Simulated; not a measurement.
# Ag9S3I3, r2SCAN: a self-consistent calculation at fixed positions

Program: an electronic-structure code (development build), plane waves with its own PAW datasets. The cell is a slab in vacuum. It was generated, and needn't be a real material.

## Input

Lengths are in Å, energies in eV and positions fractional. Keys for the starting density, mixing and convergence are left out.

```yaml
crystal:
  lattice:
    - [4.965685, 0.0, 0.0]
    - [-0.242623, 5.030618, 0.0]
    - [0.0, 0.0, 29.63518065]
  atoms:
    - { symbol: Ag, position: [0.502537, 0.966491, 0.37364904] }
    - { symbol: Ag, position: [0.532332, 0.967521, 0.54297109] }
    - { symbol: Ag, position: [0.463353, 0.010136, 0.71317874] }
    - { symbol: Ag, position: [0.961619, 0.548682, 0.3433162] }
    - { symbol: Ag, position: [0.071126, 0.642657, 0.52439351] }
    - { symbol: Ag, position: [0.966557, 0.632273, 0.6843922] }
    - { symbol: Ag, position: [0.856271, 0.031675, 0.28912366] }
    - { symbol: Ag, position: [0.911149, 0.065605, 0.46202401] }
    - { symbol: Ag, position: [0.86261, 0.102597, 0.62345612] }
    - { symbol: S, position: [0.019922, 0.053592, 0.3758193] }
    - { symbol: S, position: [0.965705, 0.041645, 0.53964744] }
    - { symbol: S, position: [0.930403, 0.17769, 0.71181795] }
    - { symbol: I, position: [0.516995, 0.509577, 0.28682127] }
    - { symbol: I, position: [0.466744, 0.544096, 0.4550083] }
    - { symbol: I, position: [0.451808, 0.647464, 0.61757804] }
kpoints:
  mp_grid: { grid: [4, 4, 1], shift: [0.0, 0.0, 0.0] }
magnetization:
  spin_polarized: false
scf:
  occupations: { method: fermi_dirac, width: 0.0163 }
  lower_state_search: "off"
hamiltonian:
  pseudopotentials: { kind: paw }
  xc: r2scan
efield:
  axis: 3
  dipole_correction: true
basis:
  ecutwfc: 500
```

## Result

- Free energy: -93736.3001 eV per cell, -6249.0867 eV per atom (its zero depends on the PAW datasets)
- Energy extrapolated to zero smearing: -93736.3001 eV per cell
- Valence electrons: 240
- k-points at the start of the run: 10
- Spin: not polarised

Electrons near each atom are the smooth valence density's integral over a sphere (radii in Å: Ag 1.40, S 1.32, I 1.40). The spheres may overlap, only waves up to 11 Å⁻¹ are summed, and the values aren't ionic charges.

| Atom | Electrons |
|---|---|
| Ag 1 | 17.95 |
| Ag 2 | 18.24 |
| Ag 3 | 17.90 |
| Ag 4 | 17.94 |
| Ag 5 | 18.20 |
| Ag 6 | 17.94 |
| Ag 7 | 17.86 |
| Ag 8 | 18.04 |
| Ag 9 | 17.95 |
| S 10 | 5.33 |
| S 11 | 5.85 |
| S 12 | 5.28 |
| I 13 | 15.08 |
| I 14 | 15.08 |
| I 15 | 15.11 |

Long-wave Fourier components of the smooth valence density, as its integral over the cell times exp(-iG·r), in electrons:

| h k l | d, Å | Re | Im |
|---|---|---|---|
| 0 0 1 | 29.635 | -153 | -1.84 |
| 0 0 2 | 14.818 | -1.87 | -2.51 |
| 0 0 3 | 9.878 | 54.8 | 8.77 |
| 0 0 4 | 7.409 | 5.59 | -9.35 |
| 0 0 5 | 5.927 | -53.7 | 5.06 |
| 0 1 0 | 5.031 | 30.1 | 24.6 |
| 1 0 0 | 4.960 | 5.06 | 30.4 |
| 0 1 1 | 4.960 | -26.6 | -8.26 |
| 0 1 -1 | 4.960 | -13.9 | -31.8 |
| 0 0 6 | 4.939 | 25.9 | -1.59 |
| 1 0 1 | 4.892 | 5.65 | -14.3 |
| 1 0 -1 | 4.892 | -15.6 | -15.0 |
| 0 1 2 | 4.764 | 12.7 | 3.48 |
| 0 1 -2 | 4.764 | -3.71 | 13.5 |

This state isn't known to be the ground state.
